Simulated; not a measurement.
# MoBr6Cs2, r2SCAN: a self-consistent calculation at fixed positions

Program: an electronic-structure code (development build), plane waves with its own PAW datasets. The cell is a known structure type with other elements put in, at an estimated volume. It was generated, and needn't be a real material.

## Input

Lengths are in Å, energies in eV and positions fractional. Keys for the starting density, mixing and convergence are left out.

```yaml
crystal:
  lattice:
    - [0.0, 5.31912, 5.31912]
    - [5.31912, 0.0, 5.31912]
    - [5.31912, 5.31912, 0.0]
  atoms:
    - { symbol: Mo, position: [0.0, 0.0, 0.0] }
    - { symbol: Br, position: [0.76322, 0.23678, 0.23678] }
    - { symbol: Br, position: [0.23678, 0.76322, 0.23678] }
    - { symbol: Br, position: [0.23678, 0.76322, 0.76322] }
    - { symbol: Br, position: [0.76322, 0.23678, 0.76322] }
    - { symbol: Br, position: [0.23678, 0.23678, 0.76322] }
    - { symbol: Br, position: [0.76322, 0.76322, 0.23678] }
    - { symbol: Cs, position: [0.25, 0.25, 0.25] }
    - { symbol: Cs, position: [0.75, 0.75, 0.75] }
kpoints:
  mp_grid: { grid: [3, 3, 3], shift: [0.0, 0.0, 0.0] }
magnetization:
  spin_polarized: false
scf:
  occupations: { method: cold, width: 0.029 }
  lower_state_search: "off"
hamiltonian:
  pseudopotentials: { kind: paw }
  xc: r2scan
basis:
  ecutwfc: 500
```

## Result

- Free energy: -33108.1724 eV per cell, -3678.6858 eV per atom (its zero depends on the PAW datasets)
- Energy extrapolated to zero smearing: -33108.1726 eV per cell
- Valence electrons: 74
- k-points at the start of the run: 4
- Spin: not polarised

Electrons near each atom are the smooth valence density's integral over a sphere (radii in Å: Mo 1.40, Br 1.40, Cs 1.40). The spheres may overlap, only waves up to 11 Å⁻¹ are summed, and the values aren't ionic charges.

| Atom | Electrons |
|---|---|
| Mo 1 | 12.49 |
| Br 2 | 6.14 |
| Br 3 | 6.14 |
| Br 4 | 6.14 |
| Br 5 | 6.14 |
| Br 6 | 6.14 |
| Br 7 | 6.14 |
| Cs 8 | 6.68 |
| Cs 9 | 6.68 |

Long-wave Fourier components of the smooth valence density, as its integral over the cell times exp(-iG·r), in electrons:

| h k l | d, Å | Re | Im |
|---|---|---|---|
| 0 0 1 | 6.142 | 14.6 | 0.00 |
| 0 1 0 | 6.142 | 14.6 | 0.00 |
| 1 0 0 | 6.142 | 14.6 | 0.00 |
| 1 1 1 | 6.142 | 14.6 | 0.00 |
| 0 1 1 | 5.319 | 9.83 | 0.00 |
| 1 0 1 | 5.319 | 9.83 | 0.00 |
| 1 1 0 | 5.319 | 9.83 | 0.00 |
| 0 1 -1 | 3.761 | 9.95 | 0.00 |
| 1 0 -1 | 3.761 | 9.95 | 0.00 |
| 1 1 2 | 3.761 | 9.95 | 0.00 |
| 1 2 1 | 3.761 | 9.95 | 0.00 |
| 1 -1 0 | 3.761 | 9.95 | 0.00 |
| 2 1 1 | 3.761 | 9.95 | 0.00 |
| 0 1 2 | 3.208 | 7.55 | 0.00 |

This state isn't known to be the ground state.
